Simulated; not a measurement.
# Si2Ni2In, revPBE: a self-consistent calculation at fixed positions

Program: an electronic-structure code (development build), plane waves with its own PAW datasets. The cell is a known structure type with other elements put in, then strained and with its atoms displaced. It was generated, and needn't be a real material.

## Input

Lengths are in Å, energies in eV and positions fractional. Keys for the starting density, mixing and convergence are left out.

```yaml
crystal:
  lattice:
    - [0.160948, 4.034586, -0.088665]
    - [4.169677, 0.160948, -0.021236]
    - [2.189816, 2.200077, -4.664767]
  atoms:
    - { symbol: Si, position: [0.363997, 0.423048, 0.198014] }
    - { symbol: Si, position: [0.559894, 0.556173, 0.831674] }
    - { symbol: Ni, position: [0.784131, 0.25821, 0.472151], spin: 2, spin_axis: [0.15344, 0.67475, -0.72192] }
    - { symbol: Ni, position: [0.252359, 0.705677, 0.489448], spin: 2, spin_axis: [0.72851, 0.06757, -0.68169] }
    - { symbol: In, position: [0.035038, 0.96661, 0.015768] }
kpoints:
  mp_grid: { grid: [5, 5, 4], shift: [0.0, 0.0, 0.5] }
magnetization:
  noncollinear: true
  spin_orbit: false
scf:
  occupations: { method: fermi_dirac }
hamiltonian:
  pseudopotentials: { kind: paw }
  xc: revpbe
basis:
  ecutwfc: 420
```

## Result

- Free energy: -18561.7124 eV per cell, -3712.3425 eV per atom (its zero depends on the PAW datasets)
- Energy extrapolated to zero smearing: -18561.6723 eV per cell
- Valence electrons: 57
- k-points at the start of the run: 50
- Spin: spinor wavefunctions, with every site's spin moment under 0.01 μB

Electrons near each atom are the smooth valence density's integral over a sphere (radii in Å: Si 1.40, Ni 1.38, In 1.40). The spheres may overlap, only waves up to 11 Å⁻¹ are summed, and the values aren't ionic charges.

| Atom | Electrons |
|---|---|
| Si 1 | 4.43 |
| Si 2 | 4.06 |
| Ni 3 | 17.63 |
| Ni 4 | 17.57 |
| In 5 | 11.43 |

Long-wave Fourier components of the smooth valence density, as its integral over the cell times exp(-iG·r), in electrons:

| h k l | d, Å | Re | Im |
|---|---|---|---|
| 0 0 1 | 4.606 | -19.5 | -5.02 |
| 0 1 1 | 3.802 | 9.39 | 1.87 |
| 0 1 0 | 3.780 | 0.46 | 1.09 |
| 1 0 1 | 3.747 | 3.97 | -3.26 |
| 1 0 0 | 3.629 | 8.74 | -2.94 |
| 1 1 1 | 3.011 | -16.8 | -3.52 |
| 1 -1 0 | 2.785 | -17.3 | 3.38 |
| 1 1 2 | 2.566 | 30.8 | 4.58 |
| 1 0 2 | 2.494 | 5.41 | -2.55 |
| 0 1 2 | 2.480 | 5.02 | -0.43 |
| 1 1 0 | 2.478 | 30.4 | 0.08 |
| 0 1 -1 | 2.461 | 11.0 | 1.78 |
| 1 -1 1 | 2.410 | 29.6 | -5.58 |
| 1 0 -1 | 2.391 | 2.26 | 0.14 |

This state isn't known to be the ground state.
